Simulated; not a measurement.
# F6Rb2Ir, r2SCAN: a self-consistent calculation at fixed positions

Program: an electronic-structure code (development build), plane waves with its own PAW datasets. The cell is a known structure type with other elements put in, at an estimated volume. It was generated, and needn't be a real material.

## Input

Lengths are in Å, energies in eV and positions fractional. Keys for the starting density, mixing and convergence are left out.

```yaml
crystal:
  lattice:
    - [6.05057463, 0.0, 0.0]
    - [-3.02528681, 5.23995385, 0.0]
    - [0.0, 0.0, 4.86090442]
  atoms:
    - { symbol: F, position: [0.1626, 0.8374, 0.226] }
    - { symbol: F, position: [0.1626, 0.3252, 0.226] }
    - { symbol: F, position: [0.6748, 0.8374, 0.226] }
    - { symbol: F, position: [0.8374, 0.1626, 0.774] }
    - { symbol: F, position: [0.3252, 0.1626, 0.774] }
    - { symbol: F, position: [0.8374, 0.6748, 0.774] }
    - { symbol: Rb, position: [0.3333, 0.6667, 0.7088] }
    - { symbol: Rb, position: [0.6667, 0.3333, 0.2912] }
    - { symbol: Ir, position: [0.0, 0.0, 0.0] }
kpoints:
  mp_grid: { grid: [4, 4, 4], shift: [0.0, 0.0, 0.0] }
magnetization:
  spin_polarized: false
scf:
  occupations: { method: gaussian, width: 0.0541 }
  lower_state_search: "off"
hamiltonian:
  pseudopotentials: { kind: paw }
  xc: r2scan
basis:
  ecutwfc: 500
```

## Result

- Free energy: -23367.0554 eV per cell, -2596.3395 eV per atom (its zero depends on the PAW datasets)
- Energy extrapolated to zero smearing: -23367.0383 eV per cell
- Valence electrons: 77
- k-points at the start of the run: 24
- Spin: not polarised

Electrons near each atom are the smooth valence density's integral over a sphere (radii in Å: F 0.96, Rb 1.40, Ir 1.40). The spheres may overlap, only waves up to 11 Å⁻¹ are summed, and the values aren't ionic charges.

| Atom | Electrons |
|---|---|
| F 1 | 6.69 |
| F 2 | 6.69 |
| F 3 | 6.69 |
| F 4 | 6.69 |
| F 5 | 6.69 |
| F 6 | 6.69 |
| Rb 7 | 7.45 |
| Rb 8 | 7.45 |
| Ir 9 | 15.90 |

Long-wave Fourier components of the smooth valence density, as its integral over the cell times exp(-iG·r), in electrons:

| h k l | d, Å | Re | Im |
|---|---|---|---|
| 1 0 0 | 5.240 | 14.7 | 0.00 |
| 0 1 0 | 5.240 | 14.7 | 0.00 |
| 1 -1 0 | 5.240 | 14.7 | 0.00 |
| 0 0 1 | 4.861 | 15.8 | 0.00 |
| 0 1 1 | 3.564 | 14.5 | 0.00 |
| 0 1 -1 | 3.564 | 12.3 | 0.00 |
| 1 0 1 | 3.564 | 12.3 | 0.00 |
| 1 0 -1 | 3.564 | 14.5 | 0.00 |
| 1 -1 1 | 3.564 | 14.5 | 0.00 |
| 1 -1 -1 | 3.564 | 12.3 | 0.00 |
| 1 1 0 | 3.025 | 7.24 | 0.00 |
| 1 -2 0 | 3.025 | 7.24 | 0.00 |
| 2 -1 0 | 3.025 | 7.24 | 0.00 |
| 2 0 0 | 2.620 | -10.1 | 0.00 |

This state isn't known to be the ground state.
